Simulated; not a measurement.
# Ba2ZnF8, a composed functional: a self-consistent calculation at fixed positions

Program: an electronic-structure code (development build), plane waves with its own PAW datasets. The cell is a crystal's, with a point defect. It was generated, and needn't be a real material.

## Input

Lengths are in Å, energies in eV and positions fractional. Keys for the starting density, mixing and convergence are left out.

```yaml
crystal:
  lattice:
    - [4.219959, 0.004769, -0.089188]
    - [2.101722, -7.541325, -0.302727]
    - [0.124201, -0.207594, -5.728235]
  atoms:
    - { symbol: Ba, position: [0.880722, 0.261356, 0.533179] }
    - { symbol: Ba, position: [0.112434, 0.700243, 0.031198] }
    - { symbol: Zn, position: [0.457724, 0.162066, 0.006768] }
    - { symbol: F, position: [0.31462, 0.425527, 0.763575] }
    - { symbol: F, position: [0.690192, 0.616196, 0.269027] }
    - { symbol: F, position: [0.30864, 0.325666, 0.271957] }
    - { symbol: F, position: [0.681593, 0.65956, 0.74478] }
    - { symbol: F, position: [0.435424, 0.088579, 0.648544] }
    - { symbol: F, position: [0.52742, 0.942619, 0.179933] }
    - { symbol: F, position: [0.949083, 0.170232, 0.9925] }
    - { symbol: F, position: [0.120551, 0.82334, 0.51607] }
kpoints:
  mp_grid: { grid: [5, 3, 3], shift: [0.5, 0.5, 0.5] }
magnetization:
  spin_polarized: false
scf:
  occupations: { method: cold, width: 0.218 }
  lower_state_search: "off"
hamiltonian:
  pseudopotentials: { kind: paw }
  xc:
    exchange: { pbe: { weight: 1.0, kappa: 1.132, mu: 0.1878 } }
    correlation: pbesol
basis:
  ecutwfc: 420
```

## Result

- Free energy: -21647.0915 eV per cell, -1967.9174 eV per atom (its zero depends on the PAW datasets)
- Energy extrapolated to zero smearing: -21647.1183 eV per cell
- Valence electrons: 88
- k-points at the start of the run: 23
- Spin: not polarised

Electrons near each atom are the smooth valence density's integral over a sphere (radii in Å: Ba 1.40, Zn 1.40, F 0.96). The spheres may overlap, only waves up to 11 Å⁻¹ are summed, and the values aren't ionic charges.

| Atom | Electrons |
|---|---|
| Ba 1 | 7.40 |
| Ba 2 | 7.35 |
| Zn 3 | 11.41 |
| F 4 | 6.61 |
| F 5 | 6.59 |
| F 6 | 6.71 |
| F 7 | 6.50 |
| F 8 | 6.66 |
| F 9 | 6.64 |
| F 10 | 6.70 |
| F 11 | 6.43 |

Long-wave Fourier components of the smooth valence density, as its integral over the cell times exp(-iG·r), in electrons:

| h k l | d, Å | Re | Im |
|---|---|---|---|
| 0 1 0 | 7.529 | 3.22 | -9.64 |
| 0 0 1 | 5.714 | 7.91 | 0.04 |
| 0 1 1 | 4.714 | 6.54 | -7.30 |
| 0 1 -1 | 4.405 | 1.44 | -3.62 |
| 1 0 0 | 4.066 | -12.3 | -6.10 |
| 1 1 0 | 4.056 | -13.5 | 4.72 |
| 0 2 0 | 3.765 | -14.4 | -13.8 |
| 1 1 1 | 3.406 | -8.71 | 11.0 |
| 1 0 1 | 3.348 | -3.87 | 0.68 |
| 1 0 -1 | 3.278 | -7.62 | -1.99 |
| 0 2 1 | 3.251 | 4.20 | -13.3 |
| 1 -1 0 | 3.236 | 3.26 | -8.27 |
| 1 2 0 | 3.222 | 3.65 | 6.44 |
| 1 1 -1 | 3.217 | -4.42 | 2.24 |

This state isn't known to be the ground state.
